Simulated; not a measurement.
# Zn4Si2O8, r2SCAN: a self-consistent calculation at fixed positions

Program: an electronic-structure code (development build), plane waves with its own PAW datasets. The cell is strained, with displaced atoms. It was generated, and needn't be a real material.

## Input

Lengths are in Å, energies in eV and positions fractional. Keys for the starting density, mixing and convergence are left out.

```yaml
crystal:
  lattice:
    - [-3.448116, 3.489819, 3.223581]
    - [3.449321, -3.502885, 3.23905]
    - [3.50823, 3.562998, -3.237745]
  atoms:
    - { symbol: Zn, position: [0.360022, 0.250105, 0.389387] }
    - { symbol: Zn, position: [0.724049, 0.128511, 0.098938] }
    - { symbol: Zn, position: [0.888356, 0.982241, 0.588559] }
    - { symbol: Zn, position: [0.997535, 0.633669, 0.896995] }
    - { symbol: Si, position: [0.486001, 0.506778, 0.014926] }
    - { symbol: Si, position: [0.248782, 0.733094, 0.512929] }
    - { symbol: O, position: [0.632945, 0.427503, 0.798875] }
    - { symbol: O, position: [0.585242, 0.365588, 0.16846] }
    - { symbol: O, position: [0.651216, 0.816713, 0.183184] }
    - { symbol: O, position: [0.166523, 0.342265, 0.829506] }
    - { symbol: O, position: [0.107205, 0.421359, 0.323324] }
    - { symbol: O, position: [0.190715, 0.859873, 0.27435] }
    - { symbol: O, position: [0.074527, 0.819647, 0.689072] }
    - { symbol: O, position: [0.570804, 0.897966, 0.687154] }
kpoints:
  mp_grid: { grid: [4, 4, 4], shift: [0.0, 0.5, 0.5] }
magnetization:
  spin_polarized: false
scf:
  occupations: { method: methfessel_paxton, width: 0.2447 }
  lower_state_search: "off"
hamiltonian:
  pseudopotentials: { kind: paw }
  xc: r2scan
basis:
  ecutwfc: 500
```

## Result

- Free energy: -19136.6780 eV per cell, -1366.9056 eV per atom (its zero depends on the PAW datasets)
- Energy extrapolated to zero smearing: -19136.6780 eV per cell
- Valence electrons: 104
- k-points at the start of the run: 32
- Spin: not polarised

Electrons near each atom are the smooth valence density's integral over a sphere (radii in Å: Zn 1.40, Si 1.40, O 0.95). The spheres may overlap, only waves up to 11 Å⁻¹ are summed, and the values aren't ionic charges.

| Atom | Electrons |
|---|---|
| Zn 1 | 11.43 |
| Zn 2 | 11.87 |
| Zn 3 | 12.18 |
| Zn 4 | 12.12 |
| Si 5 | 8.30 |
| Si 6 | 7.11 |
| O 7 | 5.84 |
| O 8 | 5.95 |
| O 9 | 6.01 |
| O 10 | 5.97 |
| O 11 | 5.98 |
| O 12 | 5.82 |
| O 13 | 5.86 |
| O 14 | 5.93 |

Long-wave Fourier components of the smooth valence density, as the integral over the cell of the density times exp(-iG·r), in electrons:

| h k l | d, Å | Re | Im |
|---|---|---|---|
| 0 0 1 | 4.996 | 1.77 | -0.83 |
| 1 -1 0 | 4.910 | 1.50 | -3.79 |
| 0 1 -1 | 4.774 | -0.55 | 1.06 |
| 1 0 0 | 4.755 | 4.87 | 4.47 |
| 0 1 0 | 4.736 | 3.83 | -2.70 |
| 1 0 -1 | 4.734 | 1.19 | -0.41 |
| 1 -1 1 | 3.526 | -13.3 | -0.22 |
| 1 -1 -1 | 3.478 | -16.1 | -4.35 |
| 1 1 -1 | 3.231 | 1.11 | 0.04 |
| 0 1 -2 | 2.848 | -3.54 | 22.3 |
| 1 0 1 | 2.840 | -4.19 | 23.7 |
| 1 0 -2 | 2.827 | -23.4 | -2.78 |
| 0 1 1 | 2.823 | -22.6 | -1.10 |
| 1 -2 1 | 2.816 | -27.0 | -3.51 |

This state isn't known to be the ground state.
